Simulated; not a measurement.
# BrSmW2O4, PBE: a self-consistent calculation at fixed positions

Program: an electronic-structure code (development build), plane waves with its own PAW datasets. The cell is a known structure type with other elements put in, then strained and with its atoms displaced. It was generated, and needn't be a real material.

## Input

Lengths are in Å, energies in eV and positions fractional. Keys for the starting density, mixing and convergence are left out.

```yaml
crystal:
  lattice:
    - [3.68703, -0.01509, -0.032648]
    - [-0.01509, 3.751607, 0.007446]
    - [-0.0768, 0.017516, 8.260414]
  atoms:
    - { symbol: Br, position: [0.93818, 0.04885, 0.472321] }
    - { symbol: Sm, position: [0.950497, 0.984883, 0.965039] }
    - { symbol: W, position: [0.46223, 0.54339, 0.740994] }
    - { symbol: W, position: [0.510878, 0.480698, 0.239153] }
    - { symbol: O, position: [0.459449, 0.966262, 0.864037] }
    - { symbol: O, position: [0.013798, 0.523729, 0.819631] }
    - { symbol: O, position: [0.466001, 0.952069, 0.160445] }
    - { symbol: O, position: [0.933136, 0.529322, 0.138357] }
kpoints:
  mp_grid: { grid: [5, 5, 2], shift: [0.5, 0.5, 0.0] }
magnetization:
  spin_polarized: false
scf:
  occupations: { method: fermi_dirac, width: 0.0389 }
  lower_state_search: "off"
hamiltonian:
  pseudopotentials: { kind: paw }
  xc: pbe
basis:
  ecutwfc: 420
```

## Result

- Free energy: -34060.4748 eV per cell, -4257.5594 eV per atom (its zero depends on the PAW datasets)
- Energy extrapolated to zero smearing: -34060.4087 eV per cell
- Valence electrons: 75
- k-points at the start of the run: 26
- Spin: not polarised

Electrons near each atom are the smooth valence density's integral over a sphere (radii in Å: Br 1.40, Sm 1.40, W 1.40, O 0.95). The spheres may overlap, only waves up to 11 Å⁻¹ are summed, and the values aren't ionic charges.

| Atom | Electrons |
|---|---|
| Br 1 | 6.01 |
| Sm 2 | 14.45 |
| W 3 | 13.00 |
| W 4 | 12.93 |
| O 5 | 5.95 |
| O 6 | 5.95 |
| O 7 | 5.82 |
| O 8 | 5.87 |

Long-wave Fourier components of the smooth valence density, as its integral over the cell times exp(-iG·r), in electrons:

| h k l | d, Å | Re | Im |
|---|---|---|---|
| 0 0 1 | 8.259 | 21.2 | 2.38 |
| 0 0 2 | 4.130 | -11.6 | 3.24 |
| 0 1 0 | 3.752 | -3.48 | 5.39 |
| 1 0 0 | 3.687 | -4.20 | 2.48 |
| 0 1 1 | 3.421 | 3.40 | 4.68 |
| 0 1 -1 | 3.410 | 9.72 | 3.27 |
| 1 0 -1 | 3.389 | 1.01 | -1.54 |
| 1 0 1 | 3.344 | 8.99 | 4.58 |
| 0 1 2 | 2.782 | 23.9 | 4.91 |
| 1 0 -2 | 2.775 | 20.3 | -0.07 |
| 0 1 -2 | 2.771 | 22.7 | -9.33 |
| 0 0 3 | 2.753 | -11.6 | 2.21 |
| 1 0 2 | 2.726 | 21.1 | 9.15 |
| 1 -1 0 | 2.640 | 5.19 | 2.54 |

This state isn't known to be the ground state.
